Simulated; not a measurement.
# In4Pd2, ωPBEh: a self-consistent calculation at fixed positions

Program: an electronic-structure code (development build), plane waves with its own PAW datasets. The cell is a known structure type with other elements put in, then strained and with its atoms displaced. It was generated, and needn't be a real material.

## Input

Lengths are in Å, energies in eV and positions fractional. Keys for the starting density, mixing and convergence are left out.

```yaml
crystal:
  lattice:
    - [-3.267855, 3.329075, 2.587583]
    - [3.272027, -3.365426, 2.637198]
    - [3.226535, 3.324105, -2.63209]
  atoms:
    - { symbol: In, position: [0.662119, 0.185154, 0.831331] }
    - { symbol: In, position: [0.17307, 0.357047, 0.499086] }
    - { symbol: In, position: [0.354832, 0.849653, 0.194586] }
    - { symbol: In, position: [0.846335, 0.649167, 0.498628] }
    - { symbol: Pd, position: [0.230524, 0.25266, 0.995865], spin: 1.0 }
    - { symbol: Pd, position: [0.747103, 0.745526, 0.983139], spin: 1.0 }
kpoints:
  mp_grid: { grid: [3, 3, 2], shift: [0, 0, 0] }
magnetization:
  spin_polarized: true
scf:
  occupations: { method: cold, width: 0.1447 }
hamiltonian:
  pseudopotentials: { kind: paw }
  xc: wpbeh
basis:
  ecutwfc: 420
```

## Result

The hybrid ran on the mesh above. Its free energy and density were then corrected to a 5×5×4 mesh, by adding the change that a PBE run showed between the two meshes.

- Free energy: -36343.4229 eV per cell, -6057.2372 eV per atom (its zero depends on the PAW datasets)
- Valence electrons: 88
- k-points at the start of the run: 10
- Spin: collinear
- Total spin moment of the cell: about 0.0 μB

Electrons near each atom are the smooth valence density's integral over a sphere (radii in Å: In 1.40, Pd 1.40). The spheres may overlap, only waves up to 11 Å⁻¹ are summed, and the values aren't ionic charges. The spin moments are the program's own, from other spheres that don't overlap.

| Atom | Electrons | Spin moment, μB |
|---|---|---|
| In 1 | 11.55 | 0.00 |
| In 2 | 11.55 | 0.00 |
| In 3 | 11.52 | 0.00 |
| In 4 | 11.54 | 0.00 |
| Pd 5 | 17.58 | 0.02 |
| Pd 6 | 17.59 | 0.02 |

Long-wave Fourier components of the smooth valence density, as its integral over the cell times exp(-iG·r), in electrons:

| h k l | d, Å | Re | Im |
|---|---|---|---|
| 1 -1 0 | 4.678 | 17.1 | 0.50 |
| 0 0 1 | 4.620 | 17.9 | 1.15 |
| 0 1 -1 | 4.136 | 0.91 | -0.03 |
| 1 0 0 | 4.082 | 0.50 | 0.08 |
| 0 1 0 | 4.075 | -2.83 | -0.80 |
| 1 0 -1 | 4.069 | 2.47 | 0.94 |
| 1 -1 1 | 3.326 | 13.5 | 3.64 |
| 1 -1 -1 | 3.249 | 10.9 | -0.85 |
| 1 1 -1 | 2.612 | 5.67 | -2.44 |
| 1 -2 1 | 2.600 | 20.0 | 0.39 |
| 0 1 -2 | 2.579 | -19.5 | -0.56 |
| 2 -1 0 | 2.572 | 23.6 | -0.94 |
| 1 -2 0 | 2.566 | -19.7 | -0.73 |
| 1 0 1 | 2.554 | -19.0 | 2.09 |

This state isn't known to be the ground state.
